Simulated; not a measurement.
# H4PtNa2NBiCa3, PBEsol: a self-consistent calculation at fixed positions

Program: an electronic-structure code (development build), plane waves with its own PAW datasets. The cell is a stack of two films. It was generated, and needn't be a real material.

## Input

Lengths are in Å, energies in eV and positions fractional. Keys for the starting density, mixing and convergence are left out.

```yaml
crystal:
  lattice:
    - [4.867775, -0.00986, -0.024929]
    - [-0.216176, -4.844921, -0.034684]
    - [-0.044774, 0.064513, 8.889417]
  atoms:
    - { symbol: H, position: [0.60064, 0.800945, 0.091173] }
    - { symbol: H, position: [0.883388, 0.513323, 0.334184] }
    - { symbol: H, position: [0.101244, 0.30515, 0.15209] }
    - { symbol: H, position: [0.314284, 0.091487, 0.331794] }
    - { symbol: Pt, position: [0.103486, 0.31943, 0.336131] }
    - { symbol: Na, position: [0.616758, 0.304771, 0.126802] }
    - { symbol: Na, position: [0.106489, 0.808204, 0.121987] }
    - { symbol: "N", position: [0.632004, 0.640116, 0.59308] }
    - { symbol: Bi, position: [0.150358, 0.138119, 0.85195] }
    - { symbol: Ca, position: [0.141657, 0.638833, 0.58976] }
    - { symbol: Ca, position: [0.633024, 0.632724, 0.853445] }
    - { symbol: Ca, position: [0.642885, 0.128407, 0.594689] }
kpoints:
  mp_grid: { grid: [4, 4, 2], shift: [0.5, 0.0, 0.5] }
magnetization:
  spin_polarized: false
scf:
  occupations: { method: fermi_dirac }
  lower_state_search: "off"
hamiltonian:
  pseudopotentials: { kind: paw }
  xc: pbesol
basis:
  ecutwfc: 420
```

## Result

- Free energy: -33403.5070 eV per cell, -2783.6256 eV per atom (its zero depends on the PAW datasets)
- Energy extrapolated to zero smearing: -33403.4726 eV per cell
- Valence electrons: 90
- k-points at the start of the run: 16
- Spin: not polarised

Electrons near each atom are the smooth valence density's integral over a sphere (radii in Å: H 0.66, Pt 1.40, Na 1.40, N 1.02, Bi 1.40, Ca 1.40). The spheres may overlap, only waves up to 11 Å⁻¹ are summed, and the values aren't ionic charges.

| Atom | Electrons |
|---|---|
| H 1 | 0.61 |
| H 2 | 0.84 |
| H 3 | 0.66 |
| H 4 | 0.77 |
| Pt 5 | 17.51 |
| Na 6 | 8.31 |
| Na 7 | 8.34 |
| N 8 | 4.66 |
| Bi 9 | 12.99 |
| Ca 10 | 8.61 |
| Ca 11 | 8.58 |
| Ca 12 | 8.53 |

Long-wave Fourier components of the smooth valence density, as its integral over the cell times exp(-iG·r), in electrons:

| h k l | d, Å | Re | Im |
|---|---|---|---|
| 0 0 1 | 8.888 | -1.81 | 1.48 |
| 1 0 0 | 4.863 | 10.8 | -8.93 |
| 0 1 0 | 4.845 | -6.42 | -12.9 |
| 0 0 2 | 4.444 | -5.00 | -2.60 |
| 1 0 -1 | 4.286 | 3.81 | 10.6 |
| 0 1 -1 | 4.280 | 17.9 | -3.45 |
| 1 0 1 | 4.247 | -8.84 | -10.3 |
| 0 1 1 | 4.228 | -4.13 | 7.84 |
| 1 -1 0 | 3.508 | 4.82 | -0.80 |
| 1 1 0 | 3.361 | -2.31 | -6.96 |
| 0 1 -2 | 3.299 | -13.5 | 9.66 |
| 1 0 -2 | 3.298 | -18.0 | -6.56 |
| 1 -1 1 | 3.266 | 12.3 | -5.98 |
| 1 0 2 | 3.263 | 6.12 | 16.8 |

This state isn't known to be the ground state.
